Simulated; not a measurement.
# Sn4Fe2, PBE: a self-consistent calculation at fixed positions

Program: an electronic-structure code (development build), plane waves with its own PAW datasets. The cell matches entry 1524518 of the Crystallography Open Database, at 1.024 times its volume per atom.

## Input

Lengths are in Å, energies in eV and positions fractional. Keys for the starting density, mixing and convergence are left out.

```yaml
crystal:
  lattice:
    - [0.0, 0.0, 5.367197]
    - [3.295409, -3.295409, 2.683598]
    - [3.295409, 3.295409, -2.683598]
  atoms:
    - { symbol: Sn, position: [0.6603, 0.5, 0.8206] }
    - { symbol: Sn, position: [0.1603, 0.1794, 0.5] }
    - { symbol: Sn, position: [0.3397, 0.5, 0.1794] }
    - { symbol: Sn, position: [0.8397, 0.8206, 0.5] }
    - { symbol: Fe, position: [0.25, 0.0, 0.0] }
    - { symbol: Fe, position: [0.75, 0.0, 0.0] }
kpoints:
  mp_grid: { grid: [4, 4, 4], shift: [0.0, 0.0, 0.0] }
magnetization:
  spin_polarized: false
scf:
  occupations: { method: fermi_dirac }
  lower_state_search: "off"
hamiltonian:
  pseudopotentials: { kind: paw }
  xc: pbe
basis:
  ecutwfc: 420
```

## Result

- Free energy: -33057.1531 eV per cell, -5509.5255 eV per atom (its zero depends on the PAW datasets)
- Energy extrapolated to zero smearing: -33057.0196 eV per cell
- Valence electrons: 88
- k-points at the start of the run: 13
- Spin: not polarised

Electrons near each atom are the smooth valence density's integral over a sphere (radii in Å: Sn 1.40, Fe 1.40). The spheres may overlap, only waves up to 11 Å⁻¹ are summed, and the values aren't ionic charges.

| Atom | Electrons |
|---|---|
| Sn 1 | 12.27 |
| Sn 2 | 12.27 |
| Sn 3 | 12.27 |
| Sn 4 | 12.27 |
| Fe 5 | 15.64 |
| Fe 6 | 15.64 |

Long-wave Fourier components of the smooth valence density, as its integral over the cell times exp(-iG·r), in electrons:

| h k l | d, Å | Re | Im |
|---|---|---|---|
| 0 0 1 | 4.660 | 15.2 | 0.00 |
| 0 1 0 | 4.660 | 15.2 | 0.00 |
| 0 1 1 | 3.295 | 9.12 | 0.00 |
| 0 1 -1 | 3.295 | 9.12 | 0.00 |
| 2 1 -1 | 2.684 | 8.03 | 0.00 |
| 1 0 -2 | 2.584 | 21.6 | 0.00 |
| 1 1 -2 | 2.584 | -21.6 | 0.00 |
| 1 0 1 | 2.584 | -21.6 | 0.00 |
| 1 1 1 | 2.584 | 21.6 | 0.00 |
| 1 2 0 | 2.584 | -21.6 | 0.00 |
| 1 2 -1 | 2.584 | 21.6 | 0.00 |
| 1 -1 0 | 2.584 | 21.6 | 0.00 |
| 1 -1 -1 | 2.584 | -21.6 | 0.00 |
| 0 0 2 | 2.330 | 23.8 | 0.00 |

This state isn't known to be the ground state.
